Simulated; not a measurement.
# I6Cs2Te, Hartree-Fock: a self-consistent calculation at fixed positions

Program: an electronic-structure code (development build), plane waves with its own PAW datasets. The cell is strained, with displaced atoms. It was generated, and needn't be a real material.

## Input

Lengths are in Å, energies in eV and positions fractional. Keys for the starting density, mixing and convergence are left out.

```yaml
crystal:
  lattice:
    - [-0.0931, 6.187852, 5.833542]
    - [5.814383, 0.086168, 5.654274]
    - [5.926861, 6.121062, -0.02631]
  atoms:
    - { symbol: I, position: [0.758007, 0.268943, 0.233334] }
    - { symbol: I, position: [0.234892, 0.789855, 0.260906] }
    - { symbol: I, position: [0.22897, 0.748626, 0.822814] }
    - { symbol: I, position: [0.76733, 0.226816, 0.766519] }
    - { symbol: I, position: [0.26871, 0.241197, 0.734185] }
    - { symbol: I, position: [0.749242, 0.777273, 0.222497] }
    - { symbol: Cs, position: [0.265325, 0.224304, 0.261811] }
    - { symbol: Cs, position: [0.717644, 0.735953, 0.801161] }
    - { symbol: Te, position: [0.987681, 0.05612, 0.003858] }
kpoints:
  mp_grid: { grid: [2, 2, 2], shift: [0, 0, 0] }
magnetization:
  spin_polarized: false
scf:
  occupations: { method: fermi_dirac }
hamiltonian:
  pseudopotentials: { kind: paw }
  xc: hf
basis:
  ecutwfc: 420
```

## Result

The hybrid ran on the mesh above. Its free energy and density were then corrected to a 3×3×3 mesh, by adding the change that a PBE run showed between the two meshes.

- Free energy: -62838.0864 eV per cell, -6982.0096 eV per atom (its zero depends on the PAW datasets)
- Valence electrons: 136
- k-points at the start of the run: 8
- Spin: not polarised

Electrons near each atom are the smooth valence density's integral over a sphere (radii in Å: I 1.40, Cs 1.40, Te 1.40). The spheres may overlap, only waves up to 11 Å⁻¹ are summed, and the values aren't ionic charges.

| Atom | Electrons |
|---|---|
| I 1 | 15.17 |
| I 2 | 15.11 |
| I 3 | 15.14 |
| I 4 | 15.09 |
| I 5 | 15.11 |
| I 6 | 15.12 |
| Cs 7 | 6.66 |
| Cs 8 | 6.66 |
| Te 9 | 13.77 |

Long-wave Fourier components of the smooth valence density, as the integral over the cell of the density times exp(-iG·r), in electrons:

| h k l | d, Å | Re | Im |
|---|---|---|---|
| 1 0 0 | 6.973 | 15.8 | 0.97 |
| 0 0 1 | 6.869 | 25.5 | -2.12 |
| 1 1 1 | 6.821 | 15.0 | -4.21 |
| 0 1 0 | 6.691 | 20.9 | -4.63 |
| 1 0 1 | 6.110 | 29.3 | 3.73 |
| 0 1 1 | 5.914 | 29.5 | 0.85 |
| 1 1 0 | 5.753 | 29.0 | -4.63 |
| 1 1 2 | 4.258 | -1.24 | 12.6 |
| 2 1 1 | 4.244 | -4.82 | -1.24 |
| 1 -1 0 | 4.241 | -4.74 | 0.61 |
| 1 0 -1 | 4.199 | -2.60 | 5.29 |
| 0 1 -1 | 4.135 | -5.87 | 6.28 |
| 1 2 1 | 4.053 | -7.31 | -3.64 |
| 2 0 1 | 3.688 | 0.77 | 1.89 |

This state isn't known to be the ground state.
